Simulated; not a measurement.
# PrF, a composed functional: a self-consistent calculation at fixed positions

Program: an electronic-structure code (development build), plane waves with its own PAW datasets. The cell is a known structure type with other elements put in, at an estimated volume. It was generated, and needn't be a real material.

## Input

Lengths are in Å, energies in eV and positions fractional. Keys for the starting density, mixing and convergence are left out.

```yaml
crystal:
  lattice:
    - [0.0, 2.62356, 2.62356]
    - [2.62356, 0.0, 2.62356]
    - [2.62356, 2.62356, 0.0]
  atoms:
    - { symbol: Pr, position: [0.5, 0.5, 0.5], spin: 2.0 }
    - { symbol: F, position: [0.0, 0.0, 0.0] }
kpoints:
  mp_grid: { grid: [6, 6, 6], shift: [0, 0, 0] }
magnetization:
  spin_polarized: true
scf:
  occupations: { method: fermi_dirac, width: 0.07 }
hamiltonian:
  pseudopotentials: { kind: paw }
  xc: { exchange: pbesol, correlation: pbesol, exx: { coeff: 0.449 } }
basis:
  ecutwfc: 420
```

## Result

- Free energy: -7698.1713 eV per cell, -3849.0856 eV per atom (its zero depends on the PAW datasets)
- Energy extrapolated to zero smearing: -7698.1712 eV per cell
- Valence electrons: 20
- k-points at the start of the run: 16
- Spin: collinear
- Total spin moment of the cell: about 2.0 μB

Electrons near each atom are the smooth valence density's integral over a sphere (radii in Å: Pr 1.40, F 0.96). The spheres may overlap, only waves up to 11 Å⁻¹ are summed, and the values aren't ionic charges. The spin moments are the program's own, from other spheres that don't overlap.

| Atom | Electrons | Spin moment, μB |
|---|---|---|
| Pr 1 | 10.41 | 1.97 |
| F 2 | 6.77 | 0.00 |

Long-wave Fourier components of the smooth valence density, as its integral over the cell times exp(-iG·r), in electrons:

| h k l | d, Å | Re | Im |
|---|---|---|---|
| 0 0 1 | 3.029 | -0.16 | 0.00 |
| 0 1 0 | 3.029 | -0.16 | 0.00 |
| 1 0 0 | 3.029 | -0.16 | 0.00 |
| 1 1 1 | 3.029 | -0.16 | 0.00 |
| 0 1 1 | 2.624 | 9.46 | 0.00 |
| 1 0 1 | 2.624 | 9.44 | 0.00 |
| 1 1 0 | 2.624 | 9.46 | 0.00 |
| 1 2 1 | 1.855 | 5.60 | 0.00 |
| 2 1 1 | 1.855 | 5.55 | 0.00 |
| 0 1 -1 | 1.855 | 5.55 | 0.00 |
| 1 0 -1 | 1.855 | 5.63 | 0.00 |
| 1 1 2 | 1.855 | 5.55 | 0.00 |
| 1 -1 0 | 1.855 | 5.55 | 0.00 |
| 0 1 2 | 1.582 | 2.10 | 0.00 |

A later search on this cell and these settings reached a state 110 meV per atom lower, so the state above isn't the ground state. An open f shell has many self-consistent states, and a run often ends in a higher one.
